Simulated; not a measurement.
# TbO2, PBE +U: a self-consistent calculation at fixed positions

Program: an electronic-structure code (development build), plane waves with its own PAW datasets. The cell is a known structure type with other elements put in, at an estimated volume. It was generated, and needn't be a real material.

## Input

Lengths are in Å, energies in eV and positions fractional. Keys for the starting density, mixing and convergence are left out.

```yaml
crystal:
  lattice:
    - [0.0, 2.61610147, 2.61610147]
    - [2.61610147, 0.0, 2.61610147]
    - [2.61610147, 2.61610147, 0.0]
  atoms:
    - { symbol: Tb, position: [0.0, 0.0, 0.0], spin: 7.0 }
    - { symbol: O, position: [0.25, 0.25, 0.25] }
    - { symbol: O, position: [0.75, 0.75, 0.75] }
kpoints:
  mp_grid: { grid: [6, 6, 6], shift: [0.0, 0.0, 0.0] }
magnetization:
  spin_polarized: true
scf:
  occupations: { method: gaussian, width: 0.0966 }
hamiltonian:
  pseudopotentials: { kind: paw }
  xc: pbe
  hubbard:
    projectors: all-electron-ortho-atomic
    sites: [{ species: Tb, l: f, u_eff: 4.36 }]
basis:
  ecutwfc: 420
```

## Result

- Free energy: -11081.3439 eV per cell, -3693.7813 eV per atom (its zero depends on the PAW datasets)
- Energy extrapolated to zero smearing: -11081.3420 eV per cell
- Valence electrons: 31
- k-points at the start of the run: 16
- Spin: collinear
- Total spin moment of the cell: about 6.9 μB

Electrons near each atom are the smooth valence density's integral over a sphere (radii in Å: Tb 1.40, O 0.95). The spheres may overlap, only waves up to 11 Å⁻¹ are summed, and the values aren't ionic charges. The spin moments are the program's own, from other spheres that don't overlap.

| Atom | Electrons | Spin moment, μB |
|---|---|---|
| Tb 1 | 16.89 | 6.39 |
| O 2 | 5.74 | 0.21 |
| O 3 | 5.74 | 0.21 |

Eigenvalues of the Hubbard occupation matrices (spin up; spin down):

- Tb 1 4f: 1.00 1.00 1.00 1.00 1.00 1.00 1.00; 0.03 0.03 0.03 0.07 0.07 0.07 0.37

Long-wave Fourier components of the smooth valence density, as its integral over the cell times exp(-iG·r), in electrons:

| h k l | d, Å | Re | Im |
|---|---|---|---|
| 0 0 1 | 3.021 | 11.5 | 0.00 |
| 0 1 0 | 3.021 | 11.5 | 0.00 |
| 1 0 0 | 3.021 | 11.5 | 0.00 |
| 1 1 1 | 3.021 | 11.5 | 0.00 |
| 0 1 1 | 2.616 | 1.87 | 0.00 |
| 1 0 1 | 2.616 | 1.87 | 0.00 |
| 1 1 0 | 2.616 | 1.87 | 0.00 |
| 0 1 -1 | 1.850 | 12.0 | 0.00 |
| 1 0 -1 | 1.850 | 12.0 | 0.00 |
| 1 1 2 | 1.850 | 12.0 | 0.00 |
| 1 2 1 | 1.850 | 12.0 | 0.00 |
| 1 -1 0 | 1.850 | 12.0 | 0.00 |
| 2 1 1 | 1.850 | 12.0 | 0.00 |
| 0 1 2 | 1.578 | 4.97 | 0.00 |

This state isn't known to be the ground state. An open f shell has many self-consistent states, and a run often ends in a higher one.
